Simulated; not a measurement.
# Ba2Cr2S4Se, r2SCAN: a self-consistent calculation at fixed positions

Program: an electronic-structure code (development build), plane waves with its own PAW datasets. The cell is a crystal's, with a point defect. It was generated, and needn't be a real material.

## Input

Lengths are in Å, energies in eV and positions fractional. Keys for the starting density, mixing and convergence are left out.

```yaml
crystal:
  lattice:
    - [4.501992, 0.005677, -0.028874]
    - [0.006388, 5.033736, -0.003352]
    - [-0.063995, -0.006601, 10.119588]
  atoms:
    - { symbol: Ba, position: [0.260998, 0.739553, 0.318304] }
    - { symbol: Ba, position: [0.740538, 0.236893, 0.683535] }
    - { symbol: Cr, position: [0.746525, 0.25217, 0.094449] }
    - { symbol: Cr, position: [0.24139, 0.768408, 0.913179] }
    - { symbol: S, position: [0.74573, 0.741768, 0.058614] }
    - { symbol: S, position: [0.241689, 0.225256, 0.947878] }
    - { symbol: S, position: [0.75397, 0.266386, 0.343911] }
    - { symbol: S, position: [0.247886, 0.761004, 0.659092] }
    - { symbol: Se, position: [0.229201, 0.281937, 0.474293] }
kpoints:
  mp_grid: { grid: [4, 4, 2], shift: [0.5, 0.5, 0.5] }
magnetization:
  spin_polarized: false
scf:
  occupations: { method: fermi_dirac }
  lower_state_search: "off"
hamiltonian:
  pseudopotentials: { kind: paw }
  xc: r2scan
basis:
  ecutwfc: 500
```

## Result

- Free energy: -27800.4319 eV per cell, -3088.9369 eV per atom (its zero depends on the PAW datasets)
- Energy extrapolated to zero smearing: -27800.2015 eV per cell
- Valence electrons: 88
- k-points at the start of the run: 16
- Spin: not polarised

Electrons near each atom are the smooth valence density's integral over a sphere (radii in Å: Ba 1.40, Cr 1.40, S 1.32, Se 1.40). The spheres may overlap, only waves up to 11 Å⁻¹ are summed, and the values aren't ionic charges.

| Atom | Electrons |
|---|---|
| Ba 1 | 7.40 |
| Ba 2 | 7.35 |
| Cr 3 | 12.91 |
| Cr 4 | 12.93 |
| S 5 | 5.30 |
| S 6 | 5.33 |
| S 7 | 5.27 |
| S 8 | 5.24 |
| Se 9 | 15.19 |

Long-wave Fourier components of the smooth valence density, as its integral over the cell times exp(-iG·r), in electrons:

| h k l | d, Å | Re | Im |
|---|---|---|---|
| 0 0 1 | 10.119 | 4.37 | -3.10 |
| 0 0 2 | 5.059 | 17.7 | 3.66 |
| 0 1 0 | 5.034 | -1.11 | -13.5 |
| 0 1 -1 | 4.509 | 12.1 | 10.2 |
| 0 1 1 | 4.505 | -3.93 | 16.0 |
| 1 0 0 | 4.502 | 1.63 | -13.4 |
| 1 0 -1 | 4.133 | -10.5 | 12.1 |
| 1 0 1 | 4.094 | 8.40 | 12.7 |
| 0 1 -2 | 3.571 | 9.54 | -10.4 |
| 0 1 2 | 3.566 | -12.6 | -10.8 |
| 1 0 -2 | 3.385 | -24.5 | -13.3 |
| 0 0 3 | 3.373 | 4.20 | -5.75 |
| 1 1 0 | 3.360 | 16.4 | -0.71 |
| 1 -1 0 | 3.351 | -16.8 | 1.46 |

This state isn't known to be the ground state.
